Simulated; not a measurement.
# NaFePt2, r2SCAN: a self-consistent calculation at fixed positions

Program: an electronic-structure code (development build), plane waves with its own PAW datasets. The cell is a known structure type with other elements put in, at an estimated volume. It was generated, and needn't be a real material.

## Input

Lengths are in Å, energies in eV and positions fractional. Keys for the starting density, mixing and convergence are left out.

```yaml
crystal:
  lattice:
    - [0.889289, -3.171164, 0.0]
    - [0.0, 1.710269, -2.814619]
    - [5.209502, 3.171164, 0.0]
  atoms:
    - { symbol: Na, position: [0.0, 0.0, 0.0] }
    - { symbol: Fe, position: [0.5, 0.5, 0.5] }
    - { symbol: Pt, position: [0.222, 0.778, 0.666] }
    - { symbol: Pt, position: [0.778, 0.222, 0.334] }
kpoints:
  mp_grid: { grid: [6, 6, 3], shift: [0.5, 0.5, 0.5] }
magnetization:
  spin_polarized: false
scf:
  occupations: { method: fermi_dirac, width: 0.0584 }
  lower_state_search: "off"
hamiltonian:
  pseudopotentials: { kind: paw }
  xc: r2scan
basis:
  ecutwfc: 500
```

## Result

- Free energy: -31041.1657 eV per cell, -7760.2914 eV per atom (its zero depends on the PAW datasets)
- Energy extrapolated to zero smearing: -31041.1404 eV per cell
- Valence electrons: 61
- k-points at the start of the run: 33
- Spin: not polarised

Electrons near each atom are the smooth valence density's integral over a sphere (radii in Å: Na 1.40, Fe 1.40, Pt 1.40). The spheres may overlap, only waves up to 11 Å⁻¹ are summed, and the values aren't ionic charges.

| Atom | Electrons |
|---|---|
| Na 1 | 8.69 |
| Fe 2 | 18.72 |
| Pt 3 | 17.86 |
| Pt 4 | 17.86 |

Long-wave Fourier components of the smooth valence density, as its integral over the cell times exp(-iG·r), in electrons:

| h k l | d, Å | Re | Im |
|---|---|---|---|
| 0 0 1 | 5.795 | -22.0 | 0.00 |
| 0 0 2 | 2.897 | 7.48 | 0.00 |
| 0 1 0 | 2.815 | -1.09 | 0.00 |
| 1 0 0 | 2.815 | -1.09 | 0.00 |
| 1 -1 -1 | 2.815 | -1.09 | 0.00 |
| 0 1 1 | 2.710 | -1.35 | 0.00 |
| 1 0 -1 | 2.710 | -1.35 | 0.00 |
| 1 -1 0 | 2.710 | -1.34 | 0.00 |
| 0 1 -1 | 2.385 | 28.6 | 0.00 |
| 1 -1 -2 | 2.385 | 28.6 | 0.00 |
| 1 0 1 | 2.385 | 28.6 | 0.00 |
| 0 1 2 | 2.205 | 8.17 | 0.00 |
| 1 0 -2 | 2.205 | 8.17 | 0.00 |
| 1 -1 1 | 2.205 | 8.16 | 0.00 |

This state isn't known to be the ground state.
